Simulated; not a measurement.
# Cr3S6Li3, PBEsol: a self-consistent calculation at fixed positions

Program: an electronic-structure code (development build), plane waves with its own PAW datasets. The cell is a slab in vacuum. It was generated, and needn't be a real material.

## Input

Lengths are in Å, energies in eV and positions fractional. Keys for the starting density, mixing and convergence are left out.

```yaml
crystal:
  lattice:
    - [6.108518, 0.0, 0.0]
    - [-0.080145, 3.485668, 0.0]
    - [0.0, 0.0, 25.01468539]
  atoms:
    - { symbol: Cr, position: [0.002973, 0.115405, 0.3398004], spin: 3.0 }
    - { symbol: Cr, position: [0.976862, 0.610608, 0.46587947], spin: -3.0 }
    - { symbol: Cr, position: [0.938346, 0.211415, 0.57521396], spin: 3.0 }
    - { symbol: S, position: [0.216095, 0.515099, 0.37336606], spin: 0.0 }
    - { symbol: S, position: [0.19935, 0.094937, 0.51323572], spin: 0.0 }
    - { symbol: S, position: [0.143862, 0.626457, 0.61568585], spin: 0.0 }
    - { symbol: S, position: [0.729093, 0.166192, 0.42285946], spin: 0.0 }
    - { symbol: S, position: [0.708412, 0.69438, 0.54453015], spin: 0.0 }
    - { symbol: S, position: [0.715049, 0.156035, 0.6601996], spin: 0.0 }
    - { symbol: Li, position: [0.498256, 0.074063, 0.3457958], spin: 0.0 }
    - { symbol: Li, position: [0.443705, 0.700664, 0.46696517], spin: 0.0 }
    - { symbol: Li, position: [0.385313, 0.155172, 0.58179375], spin: 0.0 }
kpoints:
  mp_grid: { grid: [3, 5, 1], shift: [0.0, 0.5, 0.0] }
magnetization:
  spin_polarized: true
scf:
  occupations: { method: gaussian, width: 0.011 }
hamiltonian:
  pseudopotentials: { kind: paw }
  xc: pbesol
efield:
  axis: 3
  dipole_correction: true
basis:
  ecutwfc: 420
```

## Result

- Free energy: -15969.9620 eV per cell, -1330.8302 eV per atom (its zero depends on the PAW datasets)
- Energy extrapolated to zero smearing: -15969.9616 eV per cell
- Valence electrons: 87
- k-points at the start of the run: 8
- Spin: collinear
- Total spin moment of the cell: about 3.8 μB

Electrons near each atom are the smooth valence density's integral over a sphere (radii in Å: Cr 1.40, S 1.32, Li 1.40). The spheres may overlap, only waves up to 11 Å⁻¹ are summed, and the values aren't ionic charges. The spin moments are the program's own, from other spheres that don't overlap.

| Atom | Electrons | Spin moment, μB |
|---|---|---|
| Cr 1 | 13.24 | 3.06 |
| Cr 2 | 13.09 | -2.64 |
| Cr 3 | 13.72 | 1.96 |
| S 4 | 5.50 | -0.02 |
| S 5 | 5.49 | 0.03 |
| S 6 | 5.31 | -0.12 |
| S 7 | 5.30 | 0.04 |
| S 8 | 5.34 | 0.02 |
| S 9 | 4.89 | -0.09 |
| Li 10 | 2.66 | 0.03 |
| Li 11 | 2.78 | 0.00 |
| Li 12 | 3.20 | 0.00 |

Long-wave Fourier components of the smooth valence density, as the integral over the cell of the density times exp(-iG·r), in electrons:

| h k l | d, Å | Re | Im |
|---|---|---|---|
| 0 0 1 | 25.015 | -69.1 | -5.83 |
| 0 0 2 | 12.507 | 29.4 | 3.91 |
| 0 0 3 | 8.338 | 3.80 | 5.22 |
| 0 0 4 | 6.254 | -13.0 | -13.0 |
| 1 0 0 | 6.107 | 32.2 | 4.77 |
| 1 0 1 | 5.933 | -30.4 | -9.87 |
| 1 0 -1 | 5.933 | -20.7 | 1.82 |
| 1 0 2 | 5.488 | 15.9 | 6.83 |
| 1 0 -2 | 5.488 | 5.80 | -1.56 |
| 0 0 5 | 5.003 | 3.69 | 11.1 |
| 1 0 3 | 4.927 | 0.44 | 2.18 |
| 1 0 -3 | 4.927 | 1.83 | -5.84 |
| 1 0 4 | 4.369 | -7.56 | -8.91 |
| 1 0 -4 | 4.369 | -0.22 | 11.4 |

This state isn't known to be the ground state.
